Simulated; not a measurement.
# Se6CoNbS, a composed functional: a self-consistent calculation at fixed positions

Program: an electronic-structure code (development build), plane waves with its own PAW datasets. The cell is a crystal's, with a point defect. It was generated, and needn't be a real material.

## Input

Lengths are in Å, energies in eV and positions fractional. Keys for the starting density, mixing and convergence are left out.

```yaml
crystal:
  lattice:
    - [7.0308, 0.022057, -0.032527]
    - [-3.496299, 5.980132, -0.024808]
    - [-3.537183, 1.944982, 6.061643]
  atoms:
    - { symbol: Se, position: [0.331964, 0.255507, 0.251394] }
    - { symbol: Se, position: [0.744703, 0.838133, 0.268702] }
    - { symbol: Se, position: [0.170008, 0.65187, 0.263908] }
    - { symbol: Se, position: [0.656038, 0.744874, 0.729796] }
    - { symbol: Se, position: [0.269829, 0.165031, 0.738053] }
    - { symbol: Se, position: [0.825663, 0.347909, 0.735396] }
    - { symbol: Co, position: [0.004895, 0.012579, 0.00437] }
    - { symbol: Nb, position: [0.482251, 0.494784, 0.498116] }
    - { symbol: S, position: [0.682509, 0.315887, 0.093845] }
kpoints:
  mp_grid: { grid: [3, 3, 3], shift: [0.5, 0.0, 0.5] }
magnetization:
  spin_polarized: false
scf:
  occupations: { method: methfessel_paxton, width: 0.0194 }
  lower_state_search: "off"
hamiltonian:
  pseudopotentials: { kind: paw }
  xc: { exchange: r2scan, correlation: pbe }
basis:
  ecutwfc: 500
```

## Result

- Free energy: -43461.8025 eV per cell, -4829.0892 eV per atom (its zero depends on the PAW datasets)
- Energy extrapolated to zero smearing: -43461.8025 eV per cell
- Valence electrons: 132
- k-points at the start of the run: 14
- Spin: not polarised

Electrons near each atom are the smooth valence density's integral over a sphere (radii in Å: Se 1.40, Co 1.39, Nb 1.40, S 1.32). The spheres may overlap, only waves up to 11 Å⁻¹ are summed, and the values aren't ionic charges.

| Atom | Electrons |
|---|---|
| Se 1 | 14.90 |
| Se 2 | 14.81 |
| Se 3 | 14.92 |
| Se 4 | 14.89 |
| Se 5 | 14.90 |
| Se 6 | 14.85 |
| Co 7 | 16.00 |
| Nb 8 | 11.46 |
| S 9 | 4.79 |

Long-wave Fourier components of the smooth valence density, as its integral over the cell times exp(-iG·r), in electrons:

| h k l | d, Å | Re | Im |
|---|---|---|---|
| 0 0 1 | 6.059 | 1.56 | -3.21 |
| 1 0 0 | 5.740 | -0.78 | 2.29 |
| 1 -1 -1 | 5.740 | -3.21 | -4.05 |
| 0 1 0 | 5.713 | 0.28 | -5.90 |
| 1 0 -1 | 5.088 | 41.3 | 3.69 |
| 1 -1 0 | 5.032 | 40.5 | -1.91 |
| 0 1 1 | 4.971 | 39.3 | -5.70 |
| 0 1 -1 | 3.644 | 6.07 | -5.40 |
| 1 -1 -2 | 3.635 | 8.13 | 0.80 |
| 1 0 1 | 3.614 | 4.29 | -0.46 |
| 2 -1 -1 | 3.515 | -1.14 | 3.47 |
| 1 1 0 | 3.482 | -6.14 | 0.38 |
| 1 -2 -1 | 3.463 | -9.29 | 3.51 |
| 1 0 -2 | 3.141 | 4.33 | -1.36 |

This state isn't known to be the ground state.
